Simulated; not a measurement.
# Pt6Si3, PBE: a self-consistent calculation at fixed positions

Program: an electronic-structure code (development build), plane waves with its own PAW datasets. The cell is a known structure type with other elements put in, at an estimated volume. It was generated, and needn't be a real material.

## Input

Lengths are in Å, energies in eV and positions fractional. Keys for the starting density, mixing and convergence are left out.

```yaml
crystal:
  lattice:
    - [3.269713, 5.663307, 0.0]
    - [-3.269713, 5.663307, 0.0]
    - [0.0, 0.0, 3.455949]
  atoms:
    - { symbol: Pt, position: [0.2636, 0.7364, 0.0] }
    - { symbol: Pt, position: [0.7364, 0.0, 0.0] }
    - { symbol: Pt, position: [0.0, 0.2636, 0.0] }
    - { symbol: Pt, position: [0.6062, 0.3938, 0.5] }
    - { symbol: Pt, position: [0.3938, 0.0, 0.5] }
    - { symbol: Pt, position: [0.0, 0.6062, 0.5] }
    - { symbol: Si, position: [0.33333, 0.33334, 0.0] }
    - { symbol: Si, position: [0.66667, 0.66666, 0.0] }
    - { symbol: Si, position: [0.0, 0.0, 0.5] }
kpoints:
  mp_grid: { grid: [3, 3, 5], shift: [0.0, 0.0, 0.5] }
magnetization:
  spin_polarized: false
scf:
  occupations: { method: fermi_dirac }
  lower_state_search: "off"
hamiltonian:
  pseudopotentials: { kind: paw }
  xc: pbe
basis:
  ecutwfc: 420
```

## Result

- Free energy: -77050.7851 eV per cell, -8561.1983 eV per atom (its zero depends on the PAW datasets)
- Energy extrapolated to zero smearing: -77050.7541 eV per cell
- Valence electrons: 120
- k-points at the start of the run: 9
- Spin: not polarised

Electrons near each atom are the smooth valence density's integral over a sphere (radii in Å: Pt 1.40, Si 1.40). The spheres may overlap, only waves up to 11 Å⁻¹ are summed, and the values aren't ionic charges.

| Atom | Electrons |
|---|---|
| Pt 1 | 17.32 |
| Pt 2 | 17.32 |
| Pt 3 | 17.32 |
| Pt 4 | 17.12 |
| Pt 5 | 17.12 |
| Pt 6 | 17.12 |
| Si 7 | 3.82 |
| Si 8 | 3.82 |
| Si 9 | 4.28 |

Long-wave Fourier components of the smooth valence density, as its integral over the cell times exp(-iG·r), in electrons:

| h k l | d, Å | Re | Im |
|---|---|---|---|
| 1 0 0 | 5.663 | 3.98 | 0.00 |
| 1 1 0 | 5.663 | 3.98 | 0.00 |
| 0 1 0 | 5.663 | 3.98 | 0.00 |
| 0 0 1 | 3.456 | 1.31 | 0.00 |
| 2 1 0 | 3.270 | -25.2 | 0.56 |
| 1 2 0 | 3.270 | -25.2 | -0.56 |
| 1 -1 0 | 3.270 | -25.2 | -0.56 |
| 1 0 1 | 2.950 | 13.0 | 0.00 |
| 1 0 -1 | 2.950 | 13.0 | 0.00 |
| 1 1 1 | 2.950 | 13.0 | 0.00 |
| 1 1 -1 | 2.950 | 13.0 | 0.00 |
| 0 1 1 | 2.950 | 13.0 | 0.00 |
| 0 1 -1 | 2.950 | 13.0 | 0.00 |
| 2 0 0 | 2.832 | 5.15 | 0.00 |

This state isn't known to be the ground state.
